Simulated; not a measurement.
# I2Cr2O8H2, r2SCAN: a self-consistent calculation at fixed positions

Program: an electronic-structure code (development build), plane waves with its own PAW datasets. The cell is a known structure type with other elements put in, at an estimated volume. It was generated, and needn't be a real material.

## Input

Lengths are in Å, energies in eV and positions fractional. Keys for the starting density, mixing and convergence are left out.

```yaml
crystal:
  lattice:
    - [4.57478576, 0.0, 0.0]
    - [2.28739239, -5.49713844, 0.0]
    - [0.00205388, 0.0, -6.19283979]
  atoms:
    - { symbol: I, position: [0.77094, 0.38992, 0.6449] }
    - { symbol: I, position: [0.16086, 0.61008, 0.1449] }
    - { symbol: Cr, position: [0.4641, 0.0024, 0.8962] }
    - { symbol: Cr, position: [0.4665, 0.9976, 0.3962] }
    - { symbol: O, position: [0.7014, 0.1132, 0.6455] }
    - { symbol: O, position: [0.8146, 0.8868, 0.1455] }
    - { symbol: O, position: [0.0416, 0.3128, 0.4301] }
    - { symbol: O, position: [0.3544, 0.6872, 0.9301] }
    - { symbol: O, position: [0.5753, 0.3174, 0.4285] }
    - { symbol: O, position: [0.8927, 0.6826, 0.9285] }
    - { symbol: O, position: [0.2081, 0.1758, 0.1468] }
    - { symbol: O, position: [0.3839, 0.8242, 0.6468] }
    - { symbol: H, position: [0.035, 0.33, 0.14] }
    - { symbol: H, position: [0.365, 0.67, 0.64] }
kpoints:
  mp_grid: { grid: [4, 4, 3], shift: [0.0, 0.5, 0.5] }
magnetization:
  spin_polarized: false
scf:
  occupations: { method: gaussian, width: 0.0119 }
  lower_state_search: "off"
hamiltonian:
  pseudopotentials: { kind: paw }
  xc: r2scan
basis:
  ecutwfc: 500
```

## Result

- Free energy: -26373.0538 eV per cell, -1883.7896 eV per atom (its zero depends on the PAW datasets)
- Energy extrapolated to zero smearing: -26373.0536 eV per cell
- Valence electrons: 112
- k-points at the start of the run: 16
- Spin: not polarised

Electrons near each atom are the smooth valence density's integral over a sphere (radii in Å: I 1.40, Cr 1.40, O 0.95, H 0.66). The spheres may overlap, only waves up to 11 Å⁻¹ are summed, and the values aren't ionic charges.

| Atom | Electrons |
|---|---|
| I 1 | 16.62 |
| I 2 | 16.62 |
| Cr 3 | 13.48 |
| Cr 4 | 13.48 |
| O 5 | 5.86 |
| O 6 | 5.86 |
| O 7 | 5.89 |
| O 8 | 5.89 |
| O 9 | 5.91 |
| O 10 | 5.91 |
| O 11 | 5.93 |
| O 12 | 5.93 |
| H 13 | 1.13 |
| H 14 | 1.13 |

Long-wave Fourier components of the smooth valence density, as its integral over the cell times exp(-iG·r), in electrons:

| h k l | d, Å | Re | Im |
|---|---|---|---|
| 0 1 0 | 5.497 | 6.36 | 0.00 |
| 1 0 0 | 4.224 | -13.7 | -2.31 |
| 1 1 0 | 4.224 | -13.7 | -2.31 |
| 0 1 1 | 4.111 | 1.40 | 24.3 |
| 0 1 -1 | 4.111 | -1.40 | 24.3 |
| 1 0 1 | 3.490 | -7.60 | -25.3 |
| 1 1 1 | 3.490 | 7.60 | 25.3 |
| 1 0 -1 | 3.489 | 25.2 | -4.48 |
| 1 1 -1 | 3.489 | -25.2 | 4.48 |
| 0 0 2 | 3.096 | 6.25 | -5.69 |
| 1 2 0 | 2.860 | -35.2 | -1.85 |
| 1 -1 0 | 2.860 | -35.2 | -1.85 |
| 0 2 0 | 2.749 | 5.40 | 0.00 |
| 0 1 2 | 2.698 | 1.33 | 15.7 |

This state isn't known to be the ground state.
